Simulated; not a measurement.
# Zn4C4N8, PBE: a self-consistent calculation at fixed positions

Program: an electronic-structure code (development build), plane waves with its own PAW datasets. The cell is a slab in vacuum. It was generated, and needn't be a real material.

## Input

Lengths are in Å, energies in eV and positions fractional. Keys for the starting density, mixing and convergence are left out.

```yaml
crystal:
  lattice:
    - [6.886886, 0.0, 0.0]
    - [-1.07942, 6.919312, 0.0]
    - [0.0, 0.0, 13.359534]
  atoms:
    - { symbol: Zn, position: [0.931817, 0.983671, 0.28097] }
    - { symbol: Zn, position: [0.302882, 0.201388, 0.121946] }
    - { symbol: Zn, position: [0.381453, 0.711048, 0.107041] }
    - { symbol: Zn, position: [0.868495, 0.632766, 0.089626] }
    - { symbol: C, position: [0.930074, 0.577282, 0.303171] }
    - { symbol: C, position: [0.902694, 0.234399, 0.105442] }
    - { symbol: C, position: [0.526098, 0.98109, 0.256519] }
    - { symbol: C, position: [0.412112, 0.461486, 0.281004] }
    - { symbol: "N", position: [0.923347, 0.69611, 0.234863] }
    - { symbol: "N", position: [0.008784, 0.141975, 0.156879] }
    - { symbol: "N", position: [0.413311, 0.977085, 0.180933] }
    - { symbol: "N", position: [0.134743, 0.716519, 0.021761] }
    - { symbol: "N", position: [0.643643, 0.97664, 0.326776] }
    - { symbol: "N", position: [0.808386, 0.337147, 0.054867] }
    - { symbol: "N", position: [0.64343, 0.74077, 0.028697] }
    - { symbol: "N", position: [0.386856, 0.470716, 0.189048] }
kpoints:
  mp_grid: { grid: [3, 3, 1], shift: [0.0, 0.5, 0.0] }
magnetization:
  spin_polarized: false
scf:
  occupations: { method: fermi_dirac }
  lower_state_search: "off"
hamiltonian:
  pseudopotentials: { kind: paw }
  xc: pbe
basis:
  ecutwfc: 420
```

## Result

- Free energy: -17336.7168 eV per cell, -1083.5448 eV per atom (its zero depends on the PAW datasets)
- Energy extrapolated to zero smearing: -17336.4916 eV per cell
- Valence electrons: 104
- k-points at the start of the run: 5
- Spin: not polarised

Electrons near each atom are the smooth valence density's integral over a sphere (radii in Å: Zn 1.40, C 1.06, N 1.02). The spheres may overlap, only waves up to 11 Å⁻¹ are summed, and the values aren't ionic charges.

| Atom | Electrons |
|---|---|
| Zn 1 | 11.16 |
| Zn 2 | 11.21 |
| Zn 3 | 11.52 |
| Zn 4 | 11.56 |
| C 5 | 4.12 |
| C 6 | 5.10 |
| C 7 | 5.04 |
| C 8 | 4.11 |
| N 9 | 5.26 |
| N 10 | 5.28 |
| N 11 | 5.23 |
| N 12 | 4.37 |
| N 13 | 5.17 |
| N 14 | 5.17 |
| N 15 | 4.38 |
| N 16 | 5.26 |

Long-wave Fourier components of the smooth valence density, as the integral over the cell of the density times exp(-iG·r), in electrons:

| h k l | d, Å | Re | Im |
|---|---|---|---|
| 0 0 1 | 13.360 | 45.1 | -72.1 |
| 0 1 0 | 6.919 | 3.53 | 13.8 |
| 1 0 0 | 6.805 | 5.42 | 1.98 |
| 0 0 2 | 6.680 | -14.0 | -40.4 |
| 0 1 1 | 6.144 | -4.22 | -0.58 |
| 0 1 -1 | 6.144 | -15.3 | 16.1 |
| 1 0 1 | 6.063 | 0.95 | -8.65 |
| 1 0 -1 | 6.063 | 0.50 | -1.81 |
| 1 -1 0 | 5.275 | 6.66 | 0.94 |
| 1 -1 1 | 4.907 | 0.41 | -13.8 |
| 1 -1 -1 | 4.907 | -4.44 | 4.72 |
| 0 1 2 | 4.806 | -15.2 | 13.8 |
| 0 1 -2 | 4.806 | -15.3 | -3.72 |
| 1 0 2 | 4.767 | -14.3 | 3.87 |

This state isn't known to be the ground state.
